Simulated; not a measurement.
# O6H6Gd2F, a composed functional: a self-consistent calculation at fixed positions

Program: an electronic-structure code (development build), plane waves with its own PAW datasets. The cell is a crystal's, with a point defect. It was generated, and needn't be a real material.

## Input

Lengths are in Å, energies in eV and positions fractional. Keys for the starting density, mixing and convergence are left out.

```yaml
crystal:
  lattice:
    - [3.240955, 5.478898, 0.020129]
    - [-3.189406, 5.449136, 0.066401]
    - [-0.026547, 0.028662, 3.774811]
  atoms:
    - { symbol: O, position: [0.3852, 0.912238, 0.237364] }
    - { symbol: O, position: [0.081775, 0.307298, 0.750178] }
    - { symbol: O, position: [0.700159, 0.388305, 0.253205] }
    - { symbol: O, position: [0.588457, 0.091672, 0.750251] }
    - { symbol: O, position: [0.915652, 0.682603, 0.233407] }
    - { symbol: O, position: [0.304116, 0.606042, 0.759095] }
    - { symbol: H, position: [0.242716, 0.870157, 0.254936] }
    - { symbol: H, position: [0.1532, 0.118969, 0.750918] }
    - { symbol: H, position: [0.86281, 0.269986, 0.256261] }
    - { symbol: H, position: [0.743302, 0.124617, 0.754864] }
    - { symbol: H, position: [0.881189, 0.868638, 0.271258] }
    - { symbol: H, position: [0.125879, 0.729545, 0.764974] }
    - { symbol: Gd, position: [0.348432, 0.327769, 0.244908] }
    - { symbol: Gd, position: [0.670534, 0.66298, 0.752261] }
    - { symbol: F, position: [0.052659, 0.907007, 0.461346] }
kpoints:
  mp_grid: { grid: [3, 3, 5], shift: [0.5, 0.5, 0.5] }
magnetization:
  spin_polarized: false
scf:
  occupations: { method: fermi_dirac }
  lower_state_search: "off"
hamiltonian:
  pseudopotentials: { kind: paw }
  xc: { exchange: rpw86, correlation: pbe }
total_charge: -1
basis:
  ecutwfc: 420
```

## Result

- Free energy: -23128.2441 eV per cell, -1541.8829 eV per atom (its zero depends on the PAW datasets)
- Energy extrapolated to zero smearing: -23127.8839 eV per cell
- Valence electrons: 86
- k-points at the start of the run: 23
- Spin: not polarised

Electrons near each atom are the smooth valence density's integral over a sphere (radii in Å: O 0.95, H 0.66, Gd 1.40, F 0.96). The spheres may overlap, only waves up to 11 Å⁻¹ are summed, and the values aren't ionic charges.

| Atom | Electrons |
|---|---|
| O 1 | 5.80 |
| O 2 | 5.79 |
| O 3 | 5.91 |
| O 4 | 5.77 |
| O 5 | 5.78 |
| O 6 | 5.84 |
| H 7 | 0.92 |
| H 8 | 0.88 |
| H 9 | 1.15 |
| H 10 | 0.78 |
| H 11 | 0.84 |
| H 12 | 0.97 |
| Gd 13 | 15.75 |
| Gd 14 | 15.73 |
| F 15 | 6.81 |

Long-wave Fourier components of the smooth valence density, as its integral over the cell times exp(-iG·r), in electrons:

| h k l | d, Å | Re | Im |
|---|---|---|---|
| 1 0 0 | 5.565 | -10.3 | -1.94 |
| 0 1 0 | 5.519 | -10.7 | 2.88 |
| 1 1 0 | 5.463 | -9.06 | 1.54 |
| 0 0 1 | 3.774 | -4.16 | -1.48 |
| 1 -1 0 | 3.215 | 13.5 | -7.47 |
| 2 1 0 | 3.182 | 17.4 | -3.11 |
| 1 2 0 | 3.156 | 15.0 | 3.87 |
| 0 1 1 | 3.145 | -14.9 | -3.87 |
| 1 0 -1 | 3.130 | 4.81 | 2.00 |
| 1 1 1 | 3.128 | 5.00 | -3.50 |
| 1 0 1 | 3.117 | -15.7 | 0.38 |
| 0 1 -1 | 3.086 | 4.89 | -0.73 |
| 1 1 -1 | 3.083 | -16.6 | 1.38 |
| 2 0 0 | 2.782 | -5.66 | -1.58 |

This state isn't known to be the ground state.
